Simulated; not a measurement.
# SrBi2O6, r2SCAN: a self-consistent calculation at fixed positions

Program: an electronic-structure code (development build), plane waves with its own PAW datasets. The cell is strained, with displaced atoms. It was generated, and needn't be a real material.

## Input

Lengths are in Å, energies in eV and positions fractional. Keys for the starting density, mixing and convergence are left out.

```yaml
crystal:
  lattice:
    - [2.797478, 4.817182, 0.009219]
    - [-2.788253, 4.811856, -0.001178]
    - [0.01002, 0.004474, 5.376839]
  atoms:
    - { symbol: Sr, position: [0.05412, 0.974823, 0.008167] }
    - { symbol: Bi, position: [0.267464, 0.341345, 0.500555] }
    - { symbol: Bi, position: [0.683951, 0.653921, 0.521437] }
    - { symbol: O, position: [0.68167, 0.346569, 0.293978] }
    - { symbol: O, position: [0.000556, 0.601962, 0.259103] }
    - { symbol: O, position: [0.370751, 0.964016, 0.268658] }
    - { symbol: O, position: [0.959792, 0.433575, 0.731663] }
    - { symbol: O, position: [0.418629, 0.619066, 0.712467] }
    - { symbol: O, position: [0.619699, 0.987781, 0.707153] }
kpoints:
  mp_grid: { grid: [4, 4, 4], shift: [0.5, 0.5, 0.0] }
magnetization:
  spin_polarized: false
scf:
  occupations: { method: fermi_dirac, width: 0.083 }
  lower_state_search: "off"
hamiltonian:
  pseudopotentials: { kind: paw }
  xc: r2scan
basis:
  ecutwfc: 500
```

## Result

- Free energy: -31782.2910 eV per cell, -3531.3657 eV per atom (its zero depends on the PAW datasets)
- Energy extrapolated to zero smearing: -31782.2894 eV per cell
- Valence electrons: 76
- k-points at the start of the run: 32
- Spin: not polarised

Electrons near each atom are the smooth valence density's integral over a sphere (radii in Å: Sr 1.40, Bi 1.40, O 0.95). The spheres may overlap, only waves up to 11 Å⁻¹ are summed, and the values aren't ionic charges.

| Atom | Electrons |
|---|---|
| Sr 1 | 8.05 |
| Bi 2 | 13.04 |
| Bi 3 | 13.89 |
| O 4 | 5.58 |
| O 5 | 5.72 |
| O 6 | 5.65 |
| O 7 | 5.93 |
| O 8 | 5.76 |
| O 9 | 5.67 |

Long-wave Fourier components of the smooth valence density, as its integral over the cell times exp(-iG·r), in electrons:

| h k l | d, Å | Re | Im |
|---|---|---|---|
| 0 0 1 | 5.377 | -21.7 | 0.96 |
| 1 0 0 | 4.836 | -3.34 | 0.30 |
| 0 1 0 | 4.828 | -11.1 | 2.83 |
| 1 1 0 | 4.814 | -12.3 | -7.35 |
| 1 0 1 | 3.603 | 9.44 | -5.70 |
| 0 1 -1 | 3.596 | 18.6 | 3.65 |
| 1 1 1 | 3.590 | 16.8 | -0.80 |
| 1 0 -1 | 3.588 | 14.5 | 0.93 |
| 0 1 1 | 3.588 | 13.5 | -1.15 |
| 1 1 -1 | 3.584 | 16.8 | 3.32 |
| 1 -1 0 | 2.793 | 2.07 | -0.83 |
| 2 1 0 | 2.785 | 4.08 | 3.93 |
| 1 2 0 | 2.781 | 11.2 | 1.08 |
| 0 0 2 | 2.688 | -5.35 | -3.61 |

This state isn't known to be the ground state.
